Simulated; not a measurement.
# Hf2Al4C5, a composed functional: a self-consistent calculation at fixed positions

Program: an electronic-structure code (development build), plane waves with its own PAW datasets. The cell is a known structure type with other elements put in, then strained and with its atoms displaced. It was generated, and needn't be a real material.

## Input

Lengths are in Å, energies in eV and positions fractional. Keys for the starting density, mixing and convergence are left out.

```yaml
crystal:
  lattice:
    - [3.345815, 0.007914, 0.003353]
    - [-1.666054, 2.882961, 0.000182]
    - [-1.656847, 0.967168, 13.756169]
  atoms:
    - { symbol: Hf, position: [0.63969, 0.379444, 0.89185] }
    - { symbol: Al, position: [0.153629, 0.802686, 0.527154] }
    - { symbol: Al, position: [0.324135, 0.657482, 0.052742] }
    - { symbol: C, position: [0.998824, 0.996247, 0.996502] }
    - { symbol: C, position: [0.235909, 0.715506, 0.799189] }
    - { symbol: Al, position: [0.062403, 0.923004, 0.204413] }
    - { symbol: Hf, position: [0.890565, 0.084178, 0.688884] }
    - { symbol: C, position: [0.525387, 0.476514, 0.590365] }
    - { symbol: C, position: [0.408172, 0.629415, 0.193427] }
    - { symbol: Al, position: [0.419198, 0.506729, 0.352816] }
    - { symbol: C, position: [0.163111, 0.903747, 0.379959] }
kpoints:
  mp_grid: { grid: [6, 6, 2], shift: [0.0, 0.0, 0.5] }
magnetization:
  spin_polarized: false
scf:
  occupations: { method: fermi_dirac }
  lower_state_search: "off"
hamiltonian:
  pseudopotentials: { kind: paw }
  xc: { exchange: r2scan, correlation: pbesol }
basis:
  ecutwfc: 500
```

## Result

- Free energy: -34928.6799 eV per cell, -3175.3345 eV per atom (its zero depends on the PAW datasets)
- Energy extrapolated to zero smearing: -34928.6545 eV per cell
- Valence electrons: 84
- k-points at the start of the run: 36
- Spin: not polarised

Electrons near each atom are the smooth valence density's integral over a sphere (radii in Å: Hf 1.40, Al 1.40, C 1.06). The spheres may overlap, only waves up to 11 Å⁻¹ are summed, and the values aren't ionic charges.

| Atom | Electrons |
|---|---|
| Hf 1 | 24.14 |
| Al 2 | 2.64 |
| Al 3 | 2.94 |
| C 4 | 3.99 |
| C 5 | 3.89 |
| Al 6 | 3.03 |
| Hf 7 | 24.05 |
| C 8 | 3.97 |
| C 9 | 4.23 |
| Al 10 | 3.06 |
| C 11 | 4.09 |

Long-wave Fourier components of the smooth valence density, as its integral over the cell times exp(-iG·r), in electrons:

| h k l | d, Å | Re | Im |
|---|---|---|---|
| 0 0 1 | 13.757 | 9.55 | 33.7 |
| 0 0 2 | 6.879 | -11.1 | 5.85 |
| 0 0 3 | 4.586 | 9.94 | 10.8 |
| 0 0 4 | 3.439 | -16.7 | 24.4 |
| 1 0 0 | 2.894 | 1.75 | 17.2 |
| 1 -1 -1 | 2.882 | 0.18 | -18.3 |
| 0 1 0 | 2.880 | 2.02 | -13.9 |
| 1 0 -1 | 2.872 | 8.66 | 0.75 |
| 1 -1 0 | 2.861 | 7.56 | -1.55 |
| 0 1 1 | 2.860 | 3.19 | -0.79 |
| 1 0 1 | 2.794 | -29.1 | 11.4 |
| 1 -1 -2 | 2.781 | -29.9 | -8.65 |
| 0 1 -1 | 2.779 | -28.2 | -9.28 |
| 0 0 5 | 2.751 | -20.0 | -6.66 |

This state isn't known to be the ground state.
